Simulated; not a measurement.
# O5Li5Bi, a composed functional: a self-consistent calculation at fixed positions

Program: an electronic-structure code (development build), plane waves with its own PAW datasets. The cell is a known structure type with other elements put in, at an estimated volume, with no exact symmetry. It was generated, and needn't be a real material.

## Input

Lengths are in Å, energies in eV and positions fractional. Keys for the starting density, mixing and convergence are left out.

```yaml
crystal:
  lattice:
    - [0.00518592, 4.10493171, -0.04326239]
    - [4.76871789, -2.04623801, 0.0204712]
    - [1.89961958, 0.06088986, -5.53398212]
  atoms:
    - { symbol: O, position: [0.506348, 0.987389, 0.928423] }
    - { symbol: O, position: [0.796828, 0.673533, 0.27295] }
    - { symbol: Li, position: [0.271057, 0.552486, 0.343299] }
    - { symbol: Bi, position: [0.013084, 0.999147, 0.983053] }
    - { symbol: Li, position: [0.718618, 0.413039, 0.673789] }
    - { symbol: O, position: [0.17706, 0.337711, 0.635466] }
    - { symbol: Li, position: [0.994739, 0.940538, 0.44144] }
    - { symbol: Li, position: [0.661507, 0.289939, 0.178767] }
    - { symbol: O, position: [0.863128, 0.69202, 0.810398] }
    - { symbol: O, position: [0.109268, 0.258864, 0.147591] }
    - { symbol: Li, position: [0.29552, 0.598195, 0.83067] }
kpoints:
  mp_grid: { grid: [5, 4, 3], shift: [0.0, 0.0, 0.0] }
magnetization:
  spin_polarized: false
scf:
  occupations: { method: fermi_dirac }
  lower_state_search: "off"
hamiltonian:
  pseudopotentials: { kind: paw }
  xc: { exchange: r2scan, correlation: pbesol }
basis:
  ecutwfc: 500
```

## Result

- Free energy: -16307.7483 eV per cell, -1482.5226 eV per atom (its zero depends on the PAW datasets)
- Energy extrapolated to zero smearing: -16307.7483 eV per cell
- Valence electrons: 60
- k-points at the start of the run: 31
- Spin: not polarised

Electrons near each atom are the smooth valence density's integral over a sphere (radii in Å: O 0.95, Li 1.40, Bi 1.40). The spheres may overlap, only waves up to 11 Å⁻¹ are summed, and the values aren't ionic charges.

| Atom | Electrons |
|---|---|
| O 1 | 5.82 |
| O 2 | 5.86 |
| Li 3 | 3.98 |
| Bi 4 | 13.90 |
| Li 5 | 3.83 |
| O 6 | 5.77 |
| Li 7 | 3.62 |
| Li 8 | 3.20 |
| O 9 | 5.80 |
| O 10 | 5.96 |
| Li 11 | 3.66 |

Long-wave Fourier components of the smooth valence density, as the integral over the cell of the density times exp(-iG·r), in electrons:

| h k l | d, Å | Re | Im |
|---|---|---|---|
| 0 0 1 | 5.533 | 15.3 | 2.50 |
| 0 1 0 | 4.512 | 3.83 | -0.13 |
| 0 1 1 | 4.235 | 13.3 | 1.03 |
| 1 -1 0 | 3.742 | 15.1 | 0.06 |
| 1 0 0 | 3.730 | 15.2 | 0.22 |
| 1 0 1 | 3.339 | 5.47 | -0.34 |
| 1 -1 -1 | 3.281 | 1.57 | 2.18 |
| 0 1 -1 | 3.046 | 14.2 | 0.14 |
| 1 -1 1 | 2.946 | 2.30 | -3.98 |
| 1 0 -1 | 2.894 | 1.13 | 2.51 |
| 0 1 2 | 2.798 | 0.86 | 2.19 |
| 0 0 2 | 2.766 | -2.03 | 2.02 |
| 1 1 1 | 2.482 | -0.58 | -4.20 |
| 1 -2 -1 | 2.465 | 3.09 | 3.31 |

This state isn't known to be the ground state.
